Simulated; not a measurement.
# Os4C, revPBE0: a self-consistent calculation at fixed positions

Program: an electronic-structure code (development build), plane waves with its own PAW datasets. The cell is a known structure type with other elements put in, at an estimated volume. It was generated, and needn't be a real material.

## Input

Lengths are in Å, energies in eV and positions fractional. Keys for the starting density, mixing and convergence are left out.

```yaml
crystal:
  lattice:
    - [0.0, 0.0, 3.631696]
    - [2.928457, -2.928457, 1.815848]
    - [2.928457, 2.928457, -1.815848]
  atoms:
    - { symbol: Os, position: [0.4, 0.8, 0.6] }
    - { symbol: Os, position: [0.2, 0.4, 0.8] }
    - { symbol: Os, position: [0.6, 0.2, 0.4] }
    - { symbol: Os, position: [0.8, 0.6, 0.2] }
    - { symbol: C, position: [0.0, 0.0, 0.0] }
kpoints:
  mp_grid: { grid: [4, 3, 3], shift: [0, 0, 0] }
magnetization:
  spin_polarized: false
scf:
  occupations: { method: methfessel_paxton, width: 0.0389 }
hamiltonian:
  pseudopotentials: { kind: paw }
  xc: revpbe0
basis:
  ecutwfc: 420
```

## Result

The hybrid ran on the mesh above. Its free energy and density were then corrected to a 6×4×4 mesh, by adding the change that a revPBE run showed between the two meshes.

- Free energy: -45805.2712 eV per cell, -9161.0542 eV per atom (its zero depends on the PAW datasets)
- Valence electrons: 68
- k-points at the start of the run: 19
- Spin: not polarised

Electrons near each atom are the smooth valence density's integral over a sphere (radii in Å: Os 1.40, C 1.06). The spheres may overlap, only waves up to 11 Å⁻¹ are summed, and the values aren't ionic charges.

| Atom | Electrons |
|---|---|
| Os 1 | 15.39 |
| Os 2 | 15.39 |
| Os 3 | 15.39 |
| Os 4 | 15.39 |
| C 5 | 3.34 |

Long-wave Fourier components of the smooth valence density, as its integral over the cell times exp(-iG·r), in electrons:

| h k l | d, Å | Re | Im |
|---|---|---|---|
| 0 0 1 | 4.141 | -8.85 | 0.00 |
| 0 1 0 | 4.141 | -8.85 | 0.00 |
| 1 1 0 | 3.087 | -7.06 | 0.00 |
| 1 0 0 | 3.087 | -7.06 | 0.00 |
| 1 0 -1 | 3.087 | -7.06 | 0.00 |
| 1 1 -1 | 3.087 | -7.05 | 0.00 |
| 0 1 1 | 2.929 | -6.62 | 0.00 |
| 0 1 -1 | 2.929 | -6.61 | 0.00 |
| 1 2 0 | 2.124 | 23.7 | 0.00 |
| 1 2 -1 | 2.124 | -4.32 | 0.00 |
| 1 -1 0 | 2.124 | -4.33 | 0.00 |
| 1 0 1 | 2.124 | 23.8 | 0.00 |
| 1 0 -2 | 2.124 | -4.33 | 0.00 |
| 1 1 1 | 2.124 | -4.33 | 0.00 |

This state isn't known to be the ground state.
